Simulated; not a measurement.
# Bi4Zr2, RPBE: a self-consistent calculation at fixed positions

Program: an electronic-structure code (development build), plane waves with its own PAW datasets. The cell is a known structure type with other elements put in, at an estimated volume. It was generated, and needn't be a real material.

## Input

Lengths are in Å, energies in eV and positions fractional. Keys for the starting density, mixing and convergence are left out.

```yaml
crystal:
  lattice:
    - [4.349353, 0.0, 0.0]
    - [2.174677, -7.867072, 0.0]
    - [0.0, 0.0, -4.253763]
  atoms:
    - { symbol: Bi, position: [0.43, 0.14, 0.75] }
    - { symbol: Bi, position: [0.57, 0.86, 0.25] }
    - { symbol: Zr, position: [0.1, 0.8, 0.75] }
    - { symbol: Zr, position: [0.9, 0.2, 0.25] }
    - { symbol: Bi, position: [0.75, 0.5, 0.75] }
    - { symbol: Bi, position: [0.25, 0.5, 0.25] }
kpoints:
  mp_grid: { grid: [4, 3, 4], shift: [0.5, 0.5, 0.5] }
magnetization:
  spin_polarized: false
scf:
  occupations: { method: fermi_dirac }
  lower_state_search: "off"
hamiltonian:
  pseudopotentials: { kind: paw }
  xc: rpbe
basis:
  ecutwfc: 420
```

## Result

- Free energy: -58028.9805 eV per cell, -9671.4967 eV per atom (its zero depends on the PAW datasets)
- Energy extrapolated to zero smearing: -58028.8866 eV per cell
- Valence electrons: 84
- k-points at the start of the run: 12
- Spin: not polarised

Electrons near each atom are the smooth valence density's integral over a sphere (radii in Å: Bi 1.40, Zr 1.40). The spheres may overlap, only waves up to 11 Å⁻¹ are summed, and the values aren't ionic charges.

| Atom | Electrons |
|---|---|
| Bi 1 | 13.02 |
| Bi 2 | 13.02 |
| Zr 3 | 10.01 |
| Zr 4 | 10.01 |
| Bi 5 | 13.03 |
| Bi 6 | 13.03 |

Long-wave Fourier components of the smooth valence density, as the integral over the cell of the density times exp(-iG·r), in electrons:

| h k l | d, Å | Re | Im |
|---|---|---|---|
| 0 1 0 | 7.867 | -3.19 | 0.00 |
| 1 0 0 | 4.192 | -5.98 | 0.00 |
| 1 1 0 | 4.192 | -5.98 | 0.00 |
| 0 2 0 | 3.933 | 3.89 | 0.00 |
| 0 1 1 | 3.742 | 0.88 | 0.00 |
| 0 1 -1 | 3.742 | -0.88 | 0.00 |
| 1 2 0 | 3.348 | -8.52 | 0.00 |
| 1 -1 0 | 3.348 | -8.52 | 0.00 |
| 1 0 1 | 2.986 | -2.19 | 0.00 |
| 1 0 -1 | 2.986 | 2.19 | 0.00 |
| 1 1 1 | 2.986 | 2.19 | 0.00 |
| 1 1 -1 | 2.986 | -2.19 | 0.00 |
| 0 2 1 | 2.888 | 8.36 | 0.00 |
| 0 2 -1 | 2.888 | -8.36 | 0.00 |

This state isn't known to be the ground state.
